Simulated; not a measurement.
# Mn2H2O8, LDA: a self-consistent calculation at fixed positions

Program: an electronic-structure code (development build), plane waves with its own PAW datasets. The cell is a known structure type with other elements put in, then strained and with its atoms displaced. It was generated, and needn't be a real material.

## Input

Lengths are in Å, energies in eV and positions fractional. Keys for the starting density, mixing and convergence are left out.

```yaml
crystal:
  lattice:
    - [4.587922, 0.092958, 0.123752]
    - [0.110862, 5.349151, 0.056582]
    - [0.033548, 0.047133, 4.662803]
  atoms:
    - { symbol: Mn, position: [0.501722, 0.681777, 0.25137], spin: 4.5 }
    - { symbol: Mn, position: [0.500277, 0.312498, 0.752214], spin: 4.5 }
    - { symbol: H, position: [0.003261, 0.18441, 0.257756], spin: 0.0 }
    - { symbol: H, position: [0.989399, 0.822077, 0.755567], spin: 0.0 }
    - { symbol: O, position: [0.204482, 0.106712, 0.948475], spin: 0.0 }
    - { symbol: O, position: [0.792131, 0.105284, 0.559409], spin: 0.0 }
    - { symbol: O, position: [0.792226, 0.904968, 0.060905], spin: 0.0 }
    - { symbol: O, position: [0.21827, 0.885951, 0.450456], spin: 0.0 }
    - { symbol: O, position: [0.254709, 0.375661, 0.390592], spin: 0.0 }
    - { symbol: O, position: [0.740466, 0.37839, 0.106876], spin: 0.0 }
    - { symbol: O, position: [0.756605, 0.630907, 0.614343], spin: 0.0 }
    - { symbol: O, position: [0.254497, 0.629907, 0.904598], spin: 0.0 }
kpoints:
  mp_grid: { grid: [4, 4, 4], shift: [0.5, 0.5, 0.0] }
magnetization:
  spin_polarized: true
scf:
  occupations: { method: fermi_dirac }
hamiltonian:
  pseudopotentials: { kind: paw }
  xc: lda
basis:
  ecutwfc: 420
```

## Result

- Free energy: -12134.4317 eV per cell, -1011.2026 eV per atom (its zero depends on the PAW datasets)
- Energy extrapolated to zero smearing: -12134.3519 eV per cell
- Valence electrons: 80
- k-points at the start of the run: 32
- Spin: collinear
- Total spin moment of the cell: about 0.0 μB

Electrons near each atom are the smooth valence density's integral over a sphere (radii in Å: Mn 1.40, H 0.66, O 0.95). The spheres may overlap, only waves up to 11 Å⁻¹ are summed, and the values aren't ionic charges. The spin moments are the program's own, from other spheres that don't overlap.

| Atom | Electrons | Spin moment, μB |
|---|---|---|
| Mn 1 | 14.81 | 2.28 |
| Mn 2 | 14.68 | 2.36 |
| H 3 | 0.35 | 0.03 |
| H 4 | 0.35 | 0.03 |
| O 5 | 5.29 | -0.69 |
| O 6 | 5.32 | -0.61 |
| O 7 | 5.28 | -0.71 |
| O 8 | 5.32 | -0.64 |
| O 9 | 5.36 | -0.50 |
| O 10 | 5.38 | -0.45 |
| O 11 | 5.34 | -0.53 |
| O 12 | 5.36 | -0.48 |

Long-wave Fourier components of the smooth valence density, as its integral over the cell times exp(-iG·r), in electrons:

| h k l | d, Å | Re | Im |
|---|---|---|---|
| 0 1 0 | 5.345 | -7.83 | 0.07 |
| 0 0 1 | 4.660 | 0.45 | -0.17 |
| 1 0 0 | 4.584 | -18.4 | 0.13 |
| 1 1 0 | 3.551 | 13.5 | 0.47 |
| 0 1 1 | 3.547 | 14.8 | 0.18 |
| 0 1 -1 | 3.479 | -14.9 | -1.18 |
| 1 -1 0 | 3.412 | 12.7 | 0.04 |
| 1 0 1 | 3.324 | -0.44 | 0.42 |
| 1 0 -1 | 3.214 | 0.31 | -0.44 |
| 1 1 1 | 2.879 | -16.9 | -0.38 |
| 1 1 -1 | 2.773 | 17.7 | 0.48 |
| 1 -1 1 | 2.769 | 18.2 | -0.61 |
| 1 -1 -1 | 2.736 | -17.1 | 0.23 |
| 0 2 0 | 2.672 | -9.86 | -0.52 |

This state isn't known to be the ground state.
